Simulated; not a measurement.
# CoSe4SnCu2, PBE: a self-consistent calculation at fixed positions

Program: an electronic-structure code (development build), plane waves with its own PAW datasets. The cell is strained, with displaced atoms. It was generated, and needn't be a real material.

## Input

Lengths are in Å, energies in eV and positions fractional. Keys for the starting density, mixing and convergence are left out.

```yaml
crystal:
  lattice:
    - [0.015512, 5.658163, -0.095384]
    - [5.528151, 0.015512, 0.105372]
    - [2.666651, 2.932048, -5.782249]
  atoms:
    - { symbol: Co, position: [0.001436, 0.000423, 0.994791] }
    - { symbol: Se, position: [0.371643, 0.372653, 0.745168] }
    - { symbol: Se, position: [0.622998, 0.109203, 0.255148] }
    - { symbol: Se, position: [0.888909, 0.889495, 0.741149] }
    - { symbol: Se, position: [0.111238, 0.628267, 0.270841] }
    - { symbol: Sn, position: [0.501409, 0.508878, 0.993846] }
    - { symbol: Cu, position: [0.749312, 0.240018, 0.506556] }
    - { symbol: Cu, position: [0.251747, 0.760188, 0.496543] }
kpoints:
  mp_grid: { grid: [4, 4, 3], shift: [0.0, 0.0, 0.5] }
magnetization:
  spin_polarized: false
scf:
  occupations: { method: fermi_dirac }
  lower_state_search: "off"
hamiltonian:
  pseudopotentials: { kind: paw }
  xc: pbe
basis:
  ecutwfc: 420
```

## Result

- Free energy: -46277.9876 eV per cell, -5784.7485 eV per atom (its zero depends on the PAW datasets)
- Energy extrapolated to zero smearing: -46277.8554 eV per cell
- Valence electrons: 133
- k-points at the start of the run: 26
- Spin: not polarised

Electrons near each atom are the smooth valence density's integral over a sphere (radii in Å: Co 1.39, Se 1.40, Sn 1.40, Cu 1.40). The spheres may overlap, only waves up to 11 Å⁻¹ are summed, and the values aren't ionic charges.

| Atom | Electrons |
|---|---|
| Co 1 | 16.45 |
| Se 2 | 15.12 |
| Se 3 | 15.09 |
| Se 4 | 15.15 |
| Se 5 | 15.12 |
| Sn 6 | 12.34 |
| Cu 7 | 18.53 |
| Cu 8 | 18.64 |

Long-wave Fourier components of the smooth valence density, as its integral over the cell times exp(-iG·r), in electrons:

| h k l | d, Å | Re | Im |
|---|---|---|---|
| 0 0 1 | 5.782 | -11.4 | 1.38 |
| 1 0 1 | 5.149 | 3.74 | 1.11 |
| 0 1 0 | 5.059 | 8.28 | 0.70 |
| 1 0 0 | 5.015 | 5.45 | -0.37 |
| 0 1 1 | 4.914 | 5.74 | -0.77 |
| 1 1 1 | 3.965 | -8.28 | 1.38 |
| 1 -1 0 | 3.939 | -8.19 | 0.34 |
| 1 -1 1 | 3.334 | 52.8 | 47.0 |
| 1 1 0 | 3.275 | 51.5 | 44.7 |
| 1 1 2 | 3.265 | 50.5 | -45.4 |
| 1 0 2 | 3.236 | 6.75 | 1.44 |
| 0 1 -1 | 3.218 | 0.33 | -0.50 |
| 1 -1 -1 | 3.183 | 52.5 | -44.9 |
| 1 0 -1 | 3.137 | 3.03 | 0.08 |

This state isn't known to be the ground state.
